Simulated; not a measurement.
# EuO4In8, a composed functional: a self-consistent calculation at fixed positions

Program: an electronic-structure code (development build), plane waves with its own PAW datasets. The cell is a known structure type with other elements put in, at an estimated volume. It was generated, and needn't be a real material.

## Input

Lengths are in Å, energies in eV and positions fractional. Keys for the starting density, mixing and convergence are left out.

```yaml
crystal:
  lattice:
    - [0.0, 0.0, 5.38817171]
    - [4.58934556, -4.58934556, 2.69408586]
    - [4.58934556, 4.58934556, -2.69408586]
  atoms:
    - { symbol: Eu, position: [0.0, 0.0, 0.0] }
    - { symbol: O, position: [0.5, 0.0, 0.5] }
    - { symbol: O, position: [0.5, 0.5, 0.0] }
    - { symbol: O, position: [0.0, 0.0, 0.5] }
    - { symbol: O, position: [0.0, 0.5, 0.0] }
    - { symbol: In, position: [0.0, 0.34717, 0.34717] }
    - { symbol: In, position: [0.34717, 0.65283, 0.34717] }
    - { symbol: In, position: [0.0, 0.65283, 0.65283] }
    - { symbol: In, position: [0.65283, 0.34717, 0.65283] }
    - { symbol: In, position: [0.5, 0.78803, 0.78803] }
    - { symbol: In, position: [0.28803, 0.21197, 0.78803] }
    - { symbol: In, position: [0.5, 0.21197, 0.21197] }
    - { symbol: In, position: [0.71197, 0.78803, 0.21197] }
kpoints:
  mp_grid: { grid: [4, 3, 3], shift: [0.0, 0.5, 0.5] }
magnetization:
  spin_polarized: false
scf:
  occupations: { method: fermi_dirac }
  lower_state_search: "off"
hamiltonian:
  pseudopotentials: { kind: paw }
  xc: { exchange: { pbe: 0.77, b88: 0.23 }, correlation: lyp }
basis:
  ecutwfc: 420
```

## Result

- Free energy: -55812.8688 eV per cell, -4293.2976 eV per atom (its zero depends on the PAW datasets)
- Energy extrapolated to zero smearing: -55812.5296 eV per cell
- Valence electrons: 145
- k-points at the start of the run: 14
- Spin: not polarised

Electrons near each atom are the smooth valence density's integral over a sphere (radii in Å: Eu 1.40, O 0.95, In 1.40). The spheres may overlap, only waves up to 11 Å⁻¹ are summed, and the values aren't ionic charges.

| Atom | Electrons |
|---|---|
| Eu 1 | 14.83 |
| O 2 | 5.45 |
| O 3 | 5.45 |
| O 4 | 5.45 |
| O 5 | 5.45 |
| In 6 | 11.53 |
| In 7 | 11.53 |
| In 8 | 11.53 |
| In 9 | 11.53 |
| In 10 | 11.57 |
| In 11 | 11.57 |
| In 12 | 11.57 |
| In 13 | 11.57 |

Long-wave Fourier components of the smooth valence density, as its integral over the cell times exp(-iG·r), in electrons:

| h k l | d, Å | Re | Im |
|---|---|---|---|
| 0 1 0 | 6.490 | -0.58 | 0.00 |
| 0 0 1 | 6.490 | -0.58 | 0.00 |
| 1 0 0 | 4.647 | -3.37 | 0.00 |
| 1 0 -1 | 4.647 | -3.38 | 0.00 |
| 1 1 0 | 4.647 | -3.38 | 0.00 |
| 1 1 -1 | 4.647 | -3.37 | 0.00 |
| 0 1 1 | 4.589 | 6.50 | 0.00 |
| 0 1 -1 | 4.589 | 6.49 | 0.00 |
| 1 0 1 | 3.265 | 5.94 | 0.00 |
| 1 2 0 | 3.265 | 5.94 | 0.00 |
| 1 -1 0 | 3.265 | 5.94 | 0.00 |
| 1 0 -2 | 3.265 | 5.94 | 0.00 |
| 1 1 1 | 3.265 | 5.94 | 0.00 |
| 1 1 -2 | 3.265 | 5.94 | 0.00 |

A later search on this cell and these settings reached a state 1.8 meV per atom lower, so the state above isn't the ground state.
